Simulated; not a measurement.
# PdI2Cs2Br4, PBE: a self-consistent calculation at fixed positions

Program: an electronic-structure code (development build), plane waves with its own PAW datasets. The cell is strained, with displaced atoms. It was generated, and needn't be a real material.

## Input

Lengths are in Å, energies in eV and positions fractional. Keys for the starting density, mixing and convergence are left out.

```yaml
crystal:
  lattice:
    - [-4.011923, 4.095685, 4.491181]
    - [3.965077, -4.114847, 4.465313]
    - [4.148806, 4.25173, -4.509087]
  atoms:
    - { symbol: Pd, position: [0.001282, 0.991717, 0.989692] }
    - { symbol: I, position: [0.34887, 0.355501, 0.005955] }
    - { symbol: I, position: [0.655013, 0.650705, 0.999955] }
    - { symbol: Cs, position: [0.746422, 0.254922, 0.504117] }
    - { symbol: Cs, position: [0.24684, 0.755458, 0.499365] }
    - { symbol: Br, position: [0.204501, 0.210701, 0.41662] }
    - { symbol: Br, position: [0.198784, 0.795824, 0.997725] }
    - { symbol: Br, position: [0.791271, 0.791205, 0.590437] }
    - { symbol: Br, position: [0.791575, 0.198832, 0.004338] }
kpoints:
  mp_grid: { grid: [3, 3, 3], shift: [0.5, 0.5, 0.5] }
magnetization:
  spin_polarized: false
scf:
  occupations: { method: fermi_dirac }
  lower_state_search: "off"
hamiltonian:
  pseudopotentials: { kind: paw }
  xc: pbe
basis:
  ecutwfc: 420
```

## Result

- Free energy: -44480.8889 eV per cell, -4942.3210 eV per atom (its zero depends on the PAW datasets)
- Energy extrapolated to zero smearing: -44480.8862 eV per cell
- Valence electrons: 98
- k-points at the start of the run: 14
- Spin: not polarised

Electrons near each atom are the smooth valence density's integral over a sphere (radii in Å: Pd 1.40, I 1.40, Cs 1.40, Br 1.40). The spheres may overlap, only waves up to 11 Å⁻¹ are summed, and the values aren't ionic charges.

| Atom | Electrons |
|---|---|
| Pd 1 | 17.55 |
| I 2 | 15.05 |
| I 3 | 15.05 |
| Cs 4 | 6.69 |
| Cs 5 | 6.69 |
| Br 6 | 6.08 |
| Br 7 | 6.25 |
| Br 8 | 6.16 |
| Br 9 | 6.15 |

Long-wave Fourier components of the smooth valence density, as its integral over the cell times exp(-iG·r), in electrons:

| h k l | d, Å | Re | Im |
|---|---|---|---|
| 0 1 -1 | 6.117 | 5.51 | -0.04 |
| 1 0 0 | 6.093 | 5.48 | 0.22 |
| 1 0 -1 | 6.043 | 5.88 | -1.00 |
| 0 1 0 | 5.980 | 4.58 | 1.18 |
| 0 0 1 | 5.915 | 33.5 | 0.77 |
| 1 -1 0 | 5.721 | 33.7 | -1.33 |
| 1 1 -1 | 4.478 | 14.1 | 0.59 |
| 1 -1 1 | 4.172 | 34.2 | 0.17 |
| 1 -1 -1 | 4.055 | 33.1 | -0.92 |
| 1 1 -2 | 3.588 | 14.1 | -0.97 |
| 1 1 0 | 3.552 | 14.7 | 1.02 |
| 2 0 -1 | 3.534 | 13.5 | -0.65 |
| 0 2 -1 | 3.518 | 15.3 | 0.06 |
| 0 1 -2 | 3.478 | -2.83 | -1.37 |

This state isn't known to be the ground state.
